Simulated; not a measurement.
# AuBeSe2, PBE: a self-consistent calculation at fixed positions

Program: an electronic-structure code (development build), plane waves with its own PAW datasets. The cell is a known structure type with other elements put in, at an estimated volume. It was generated, and needn't be a real material.

## Input

Lengths are in Å, energies in eV and positions fractional. Keys for the starting density, mixing and convergence are left out.

```yaml
crystal:
  lattice:
    - [1.764658, 3.056478, 0.0]
    - [-1.764658, 3.056478, 0.0]
    - [-1.764658, 1.018822, 7.250925]
  atoms:
    - { symbol: Au, position: [0.8327, 0.3346, 0.4982] }
    - { symbol: Be, position: [0.3333, 0.3334, 0.9999] }
    - { symbol: Se, position: [0.9403, 0.1194, 0.821] }
    - { symbol: Se, position: [0.7253, 0.5494, 0.176] }
kpoints:
  mp_grid: { grid: [6, 6, 3], shift: [0.0, 0.0, 0.0] }
magnetization:
  spin_polarized: false
scf:
  occupations: { method: fermi_dirac, width: 0.1077 }
  lower_state_search: "off"
hamiltonian:
  pseudopotentials: { kind: paw }
  xc: pbe
basis:
  ecutwfc: 420
```

## Result

- Free energy: -24180.7689 eV per cell, -6045.1922 eV per atom (its zero depends on the PAW datasets)
- Energy extrapolated to zero smearing: -24180.7385 eV per cell
- Valence electrons: 53
- k-points at the start of the run: 34
- Spin: not polarised

Electrons near each atom are the smooth valence density's integral over a sphere (radii in Å: Au 1.40, Be 1.31, Se 1.40). The spheres may overlap, only waves up to 11 Å⁻¹ are summed, and the values aren't ionic charges.

| Atom | Electrons |
|---|---|
| Au 1 | 17.95 |
| Be 2 | 1.92 |
| Se 3 | 15.18 |
| Se 4 | 15.20 |

Long-wave Fourier components of the smooth valence density, as its integral over the cell times exp(-iG·r), in electrons:

| h k l | d, Å | Re | Im |
|---|---|---|---|
| 0 0 1 | 7.251 | -2.76 | -0.07 |
| 0 0 2 | 3.626 | -0.46 | 0.03 |
| 1 0 0 | 3.027 | 14.0 | 24.5 |
| 1 1 0 | 3.027 | 14.0 | -24.5 |
| 0 1 1 | 3.027 | 14.1 | 24.5 |
| 0 1 0 | 2.942 | -8.43 | -14.3 |
| 1 0 -1 | 2.942 | -8.41 | -14.3 |
| 1 1 1 | 2.942 | -8.41 | 14.3 |
| 1 0 1 | 2.664 | 3.61 | 6.40 |
| 1 1 -1 | 2.664 | 3.61 | -6.40 |
| 0 1 2 | 2.664 | 3.62 | 6.40 |
| 0 1 -1 | 2.501 | -4.61 | -7.77 |
| 1 0 -2 | 2.501 | -4.61 | -7.77 |
| 1 1 2 | 2.501 | -4.61 | 7.77 |

This state isn't known to be the ground state.
